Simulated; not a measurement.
# BiTl3O2, PBE0: a self-consistent calculation at fixed positions

Program: an electronic-structure code (development build), plane waves with its own PAW datasets. The cell is a crystal's, with a point defect. It was generated, and needn't be a real material.

## Input

Lengths are in Å, energies in eV and positions fractional. Keys for the starting density, mixing and convergence are left out.

```yaml
crystal:
  lattice:
    - [1.781288, 3.063884, 0.012068]
    - [-1.794436, 3.071475, 0.010501]
    - [0.010005, -1.998374, 12.704848]
  atoms:
    - { symbol: Bi, position: [0.29264, 0.290794, 0.869082] }
    - { symbol: Tl, position: [0.701962, 0.706326, 0.129634] }
    - { symbol: Tl, position: [0.139161, 0.127673, 0.369561] }
    - { symbol: Tl, position: [0.866604, 0.889039, 0.632395] }
    - { symbol: O, position: [0.4091, 0.427012, 0.249571] }
    - { symbol: O, position: [0.569423, 0.588158, 0.749086] }
kpoints:
  mp_grid: { grid: [4, 4, 1], shift: [0, 0, 0] }
magnetization:
  spin_polarized: false
scf:
  occupations: { method: fermi_dirac, width: 0.1499 }
hamiltonian:
  pseudopotentials: { kind: paw }
  xc: pbe0
total_charge: -1
basis:
  ecutwfc: 420
```

## Result

The hybrid ran on the mesh above. Its free energy and density were then corrected to a 6×6×2 mesh, by adding the change that a PBE run showed between the two meshes.

- Free energy: -47852.6250 eV per cell, -7975.4375 eV per atom (its zero depends on the PAW datasets)
- Valence electrons: 67
- k-points at the start of the run: 10
- Spin: not polarised

Electrons near each atom are the smooth valence density's integral over a sphere (radii in Å: Bi 1.40, Tl 1.40, O 0.95). The spheres may overlap, only waves up to 11 Å⁻¹ are summed, and the values aren't ionic charges.

| Atom | Electrons |
|---|---|
| Bi 1 | 12.71 |
| Tl 2 | 11.26 |
| Tl 3 | 11.26 |
| Tl 4 | 11.28 |
| O 5 | 5.57 |
| O 6 | 5.58 |

Long-wave Fourier components of the smooth valence density, as its integral over the cell times exp(-iG·r), in electrons:

| h k l | d, Å | Re | Im |
|---|---|---|---|
| 0 0 1 | 12.712 | 1.42 | 1.55 |
| 0 0 2 | 6.356 | -14.6 | 1.56 |
| 0 0 3 | 4.237 | -0.75 | 0.41 |
| 0 0 4 | 3.178 | -20.8 | 0.14 |
| 0 1 0 | 3.086 | -1.56 | -1.08 |
| 1 0 0 | 3.075 | -2.92 | -1.64 |
| 1 1 -1 | 3.056 | -0.10 | 0.03 |
| 0 1 -1 | 3.054 | -8.75 | -0.74 |
| 1 0 -1 | 3.042 | -7.38 | -0.33 |
| 1 1 0 | 3.032 | -8.34 | 0.31 |
| 0 1 1 | 2.946 | -10.2 | 0.41 |
| 1 0 1 | 2.938 | -10.5 | -0.50 |
| 1 1 -2 | 2.914 | -9.77 | 1.51 |
| 0 1 -2 | 2.865 | -15.3 | 0.26 |

This state isn't known to be the ground state.
